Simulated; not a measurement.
# Tl2Ga2Se4, r2SCAN: a self-consistent calculation at fixed positions

Program: an electronic-structure code (development build), plane waves with its own PAW datasets. The cell matches entry 7221239 of the Crystallography Open Database, at 1.003 times its volume per atom.

## Input

Lengths are in Å, energies in eV and positions fractional. Keys for the starting density, mixing and convergence are left out.

```yaml
crystal:
  lattice:
    - [0.0, 0.0, 6.422523]
    - [4.029966, -4.029966, 3.211262]
    - [4.029966, 4.029966, -3.211262]
  atoms:
    - { symbol: Tl, position: [0.25, 0.0, 0.0] }
    - { symbol: Tl, position: [0.75, 0.0, 0.0] }
    - { symbol: Ga, position: [0.75, 0.5, 0.5] }
    - { symbol: Ga, position: [0.25, 0.5, 0.5] }
    - { symbol: Se, position: [0.657, 0.5, 0.814] }
    - { symbol: Se, position: [0.157, 0.186, 0.5] }
    - { symbol: Se, position: [0.343, 0.5, 0.186] }
    - { symbol: Se, position: [0.843, 0.814, 0.5] }
kpoints:
  mp_grid: { grid: [4, 3, 3], shift: [0.0, 0.0, 0.0] }
magnetization:
  spin_polarized: false
scf:
  occupations: { method: fermi_dirac }
  lower_state_search: "off"
hamiltonian:
  pseudopotentials: { kind: paw }
  xc: r2scan
basis:
  ecutwfc: 500
```

## Result

- Free energy: -52415.6348 eV per cell, -6551.9543 eV per atom (its zero depends on the PAW datasets)
- Energy extrapolated to zero smearing: -52415.6346 eV per cell
- Valence electrons: 116
- k-points at the start of the run: 14
- Spin: not polarised

Electrons near each atom are the smooth valence density's integral over a sphere (radii in Å: Tl 1.40, Ga 1.40, Se 1.40). The spheres may overlap, only waves up to 11 Å⁻¹ are summed, and the values aren't ionic charges.

| Atom | Electrons |
|---|---|
| Tl 1 | 11.11 |
| Tl 2 | 11.11 |
| Ga 3 | 12.20 |
| Ga 4 | 12.20 |
| Se 5 | 15.11 |
| Se 6 | 15.11 |
| Se 7 | 15.11 |
| Se 8 | 15.11 |

Long-wave Fourier components of the smooth valence density, as its integral over the cell times exp(-iG·r), in electrons:

| h k l | d, Å | Re | Im |
|---|---|---|---|
| 0 0 1 | 5.699 | -19.0 | 0.00 |
| 0 1 0 | 5.699 | -19.0 | 0.00 |
| 0 1 1 | 4.030 | 18.4 | 0.00 |
| 0 1 -1 | 4.030 | 18.4 | 0.00 |
| 2 1 -1 | 3.211 | 12.4 | 0.00 |
| 1 0 -2 | 3.143 | 34.5 | 0.00 |
| 1 1 -2 | 3.143 | -34.5 | 0.00 |
| 1 2 0 | 3.143 | -34.5 | 0.00 |
| 1 2 -1 | 3.143 | 34.5 | 0.00 |
| 1 1 1 | 3.143 | 34.5 | 0.00 |
| 1 -1 -1 | 3.143 | -34.5 | 0.00 |
| 1 0 1 | 3.143 | -34.5 | 0.00 |
| 1 -1 0 | 3.143 | 34.5 | 0.00 |
| 0 0 2 | 2.850 | 36.9 | 0.00 |

This state isn't known to be the ground state.
